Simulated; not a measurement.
# Er2Fe2Se6, PBE: a self-consistent calculation at fixed positions

Program: an electronic-structure code (development build), plane waves with its own PAW datasets. The cell is a known structure type with other elements put in, at an estimated volume. It was generated, and needn't be a real material.

## Input

Lengths are in Å, energies in eV and positions fractional. Keys for the starting density, mixing and convergence are left out.

```yaml
crystal:
  lattice:
    - [3.99663154, 0.0, 0.0]
    - [1.99831577, -6.18583076, 0.0]
    - [0.0, 0.0, -9.23863478]
  atoms:
    - { symbol: Er, position: [0.75579, 0.48842, 0.75] }
    - { symbol: Er, position: [0.24421, 0.51158, 0.25] }
    - { symbol: Fe, position: [0.0, 0.0, 0.0] }
    - { symbol: Fe, position: [0.0, 0.0, 0.5] }
    - { symbol: Se, position: [0.35775, 0.2845, 0.94392] }
    - { symbol: Se, position: [0.64225, 0.7155, 0.44392] }
    - { symbol: Se, position: [0.64225, 0.7155, 0.05608] }
    - { symbol: Se, position: [0.35775, 0.2845, 0.55608] }
    - { symbol: Se, position: [0.08329, 0.83342, 0.75] }
    - { symbol: Se, position: [0.91671, 0.16658, 0.25] }
kpoints:
  mp_grid: { grid: [5, 3, 2], shift: [0.5, 0.0, 0.5] }
magnetization:
  spin_polarized: true
scf:
  occupations: { method: fermi_dirac }
hamiltonian:
  pseudopotentials: { kind: paw }
  xc: pbe
basis:
  ecutwfc: 420
```

## Result

- Free energy: -65958.6061 eV per cell, -6595.8606 eV per atom (its zero depends on the PAW datasets)
- Energy extrapolated to zero smearing: -65958.4022 eV per cell
- Valence electrons: 172
- k-points at the start of the run: 15 (the crystal's symmetry wasn't imposed)
- Spin: collinear
- Total spin moment of the cell: about 0.0 μB

Electrons near each atom are the smooth valence density's integral over a sphere (radii in Å: Er 1.40, Fe 1.40, Se 1.40). The spheres may overlap, only waves up to 11 Å⁻¹ are summed, and the values aren't ionic charges. The spin moments are the program's own, from other spheres that don't overlap.

| Atom | Electrons | Spin moment, μB |
|---|---|---|
| Er 1 | 19.83 | -2.63 |
| Er 2 | 19.83 | 2.63 |
| Fe 3 | 15.13 | -3.23 |
| Fe 4 | 15.13 | 3.23 |
| Se 5 | 14.98 | -0.06 |
| Se 6 | 14.98 | 0.06 |
| Se 7 | 14.97 | -0.05 |
| Se 8 | 14.97 | 0.05 |
| Se 9 | 15.05 | -0.01 |
| Se 10 | 15.05 | 0.01 |

Long-wave Fourier components of the smooth valence density, as its integral over the cell times exp(-iG·r), in electrons:

| h k l | d, Å | Re | Im |
|---|---|---|---|
| 0 1 0 | 6.186 | -7.64 | 0.00 |
| 0 1 1 | 5.140 | -2.69 | 0.00 |
| 0 1 -1 | 5.140 | 2.69 | 0.00 |
| 0 0 2 | 4.619 | 5.38 | 0.00 |
| 1 0 0 | 3.803 | 16.7 | 0.00 |
| 1 1 0 | 3.803 | 16.7 | 0.00 |
| 0 1 2 | 3.701 | 37.0 | 0.00 |
| 0 1 -2 | 3.701 | 37.0 | 0.00 |
| 1 0 1 | 3.517 | -6.76 | 0.00 |
| 1 0 -1 | 3.517 | 6.76 | 0.00 |
| 1 1 1 | 3.517 | 6.76 | 0.00 |
| 1 1 -1 | 3.517 | -6.76 | 0.00 |
| 0 2 0 | 3.093 | 0.74 | 0.00 |
| 1 0 2 | 2.936 | -17.7 | 0.00 |

This state isn't known to be the ground state. An open f shell has many self-consistent states, and a run often ends in a higher one.
